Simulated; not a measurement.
# Cl8Au2, PBE: a self-consistent calculation at fixed positions

Program: an electronic-structure code (development build), plane waves with its own PAW datasets. The cell is a known structure type with other elements put in, then strained and with its atoms displaced. It was generated, and needn't be a real material.

## Input

Lengths are in Å, energies in eV and positions fractional. Keys for the starting density, mixing and convergence are left out.

```yaml
crystal:
  lattice:
    - [-4.096924, 4.133353, 3.673281]
    - [4.122094, -4.115155, 3.681088]
    - [4.046719, 4.06495, -3.652904]
  atoms:
    - { symbol: Cl, position: [0.355956, 0.802075, 0.568814] }
    - { symbol: Cl, position: [0.806391, 0.740353, 0.445141] }
    - { symbol: Cl, position: [0.741553, 0.802295, 0.939012] }
    - { symbol: Cl, position: [0.79714, 0.346654, 0.053501] }
    - { symbol: Cl, position: [0.650187, 0.211864, 0.448026] }
    - { symbol: Cl, position: [0.20965, 0.655285, 0.950456] }
    - { symbol: Cl, position: [0.261197, 0.200201, 0.056048] }
    - { symbol: Cl, position: [0.214425, 0.268211, 0.568518] }
    - { symbol: Au, position: [0.127939, 0.864728, 0.247772] }
    - { symbol: Au, position: [0.885452, 0.13238, 0.750668] }
kpoints:
  mp_grid: { grid: [4, 4, 3], shift: [0.0, 0.0, 0.0] }
magnetization:
  spin_polarized: false
scf:
  occupations: { method: fermi_dirac, width: 0.0215 }
  lower_state_search: "off"
hamiltonian:
  pseudopotentials: { kind: paw }
  xc: pbe
basis:
  ecutwfc: 420
```

## Result

- Free energy: -34932.0450 eV per cell, -3493.2045 eV per atom (its zero depends on the PAW datasets)
- Energy extrapolated to zero smearing: -34932.0331 eV per cell
- Valence electrons: 94
- k-points at the start of the run: 26
- Spin: not polarised

Electrons near each atom are the smooth valence density's integral over a sphere (radii in Å: Cl 1.28, Au 1.40). The spheres may overlap, only waves up to 11 Å⁻¹ are summed, and the values aren't ionic charges.

| Atom | Electrons |
|---|---|
| Cl 1 | 6.02 |
| Cl 2 | 6.01 |
| Cl 3 | 6.00 |
| Cl 4 | 6.02 |
| Cl 5 | 6.01 |
| Cl 6 | 6.04 |
| Cl 7 | 6.02 |
| Cl 8 | 6.00 |
| Au 9 | 17.49 |
| Au 10 | 17.49 |

Long-wave Fourier components of the smooth valence density, as its integral over the cell times exp(-iG·r), in electrons:

| h k l | d, Å | Re | Im |
|---|---|---|---|
| 1 -1 0 | 5.822 | -1.32 | -0.46 |
| 0 0 1 | 5.751 | 0.61 | 1.05 |
| 1 0 0 | 5.488 | 22.0 | -1.12 |
| 0 1 0 | 5.484 | 20.7 | 0.09 |
| 0 1 -1 | 5.461 | -21.8 | -0.33 |
| 1 0 -1 | 5.447 | 21.0 | -0.85 |
| 1 -1 1 | 4.099 | -33.1 | 2.25 |
| 1 -1 -1 | 4.084 | 32.6 | -1.04 |
| 1 1 -1 | 3.677 | -1.70 | -0.09 |
| 2 -1 0 | 3.294 | -9.41 | 1.22 |
| 1 -2 0 | 3.292 | -10.8 | 1.19 |
| 1 -2 1 | 3.290 | -7.90 | 0.89 |
| 2 -1 -1 | 3.281 | 8.25 | -1.60 |
| 1 0 1 | 3.276 | -8.60 | -0.09 |

This state isn't known to be the ground state.
